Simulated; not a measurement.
# GeS4SrLi2, PBE: a self-consistent calculation at fixed positions

Program: an electronic-structure code (development build), plane waves with its own PAW datasets. The cell is strained, with displaced atoms. It was generated, and needn't be a real material.

## Input

Lengths are in Å, energies in eV and positions fractional. Keys for the starting density, mixing and convergence are left out.

```yaml
crystal:
  lattice:
    - [-3.30435, 3.291622, 3.996114]
    - [3.374184, -3.315629, 4.075319]
    - [3.406805, 3.418085, -4.016377]
  atoms:
    - { symbol: Ge, position: [0.498152, 0.492163, 0.991424] }
    - { symbol: S, position: [0.137206, 0.536329, 0.008353] }
    - { symbol: S, position: [0.468881, 0.459839, 0.597327] }
    - { symbol: S, position: [0.531546, 0.141273, 0.004452] }
    - { symbol: S, position: [0.840072, 0.853977, 0.391004] }
    - { symbol: Sr, position: [0.001831, 0.992735, 0.001267] }
    - { symbol: Li, position: [0.747617, 0.245323, 0.493404] }
    - { symbol: Li, position: [0.253922, 0.748689, 0.500544] }
kpoints:
  mp_grid: { grid: [4, 4, 4], shift: [0.0, 0.0, 0.0] }
magnetization:
  spin_polarized: false
scf:
  occupations: { method: fermi_dirac }
  lower_state_search: "off"
hamiltonian:
  pseudopotentials: { kind: paw }
  xc: pbe
basis:
  ecutwfc: 420
```

## Result

- Free energy: -11866.6652 eV per cell, -1483.3332 eV per atom (its zero depends on the PAW datasets)
- Energy extrapolated to zero smearing: -11866.6652 eV per cell
- Valence electrons: 54
- k-points at the start of the run: 36
- Spin: not polarised

Electrons near each atom are the smooth valence density's integral over a sphere (radii in Å: Ge 1.40, S 1.32, Sr 1.40, Li 1.40). The spheres may overlap, only waves up to 11 Å⁻¹ are summed, and the values aren't ionic charges.

| Atom | Electrons |
|---|---|
| Ge 1 | 13.08 |
| S 2 | 5.32 |
| S 3 | 5.31 |
| S 4 | 5.34 |
| S 5 | 5.32 |
| Sr 6 | 7.94 |
| Li 7 | 2.71 |
| Li 8 | 2.64 |

Long-wave Fourier components of the smooth valence density, as its integral over the cell times exp(-iG·r), in electrons:

| h k l | d, Å | Re | Im |
|---|---|---|---|
| 0 1 0 | 5.236 | -7.94 | -0.27 |
| 0 1 -1 | 5.175 | -7.73 | 0.20 |
| 1 0 -1 | 5.146 | -7.26 | -0.23 |
| 1 0 0 | 5.142 | -8.40 | 0.19 |
| 0 0 1 | 4.842 | 15.8 | -0.14 |
| 1 -1 0 | 4.697 | 15.6 | -0.77 |
| 1 1 -1 | 4.035 | 5.68 | 0.04 |
| 1 -1 -1 | 3.389 | 8.73 | -1.57 |
| 1 -1 1 | 3.354 | 9.46 | -0.38 |
| 1 1 0 | 3.112 | 17.2 | 9.77 |
| 1 1 -2 | 3.088 | 17.3 | 8.75 |
| 0 2 -1 | 3.086 | 17.9 | -7.98 |
| 2 0 -1 | 3.036 | 18.2 | -9.10 |
| 0 1 1 | 2.876 | -3.47 | -5.51 |

This state isn't known to be the ground state.
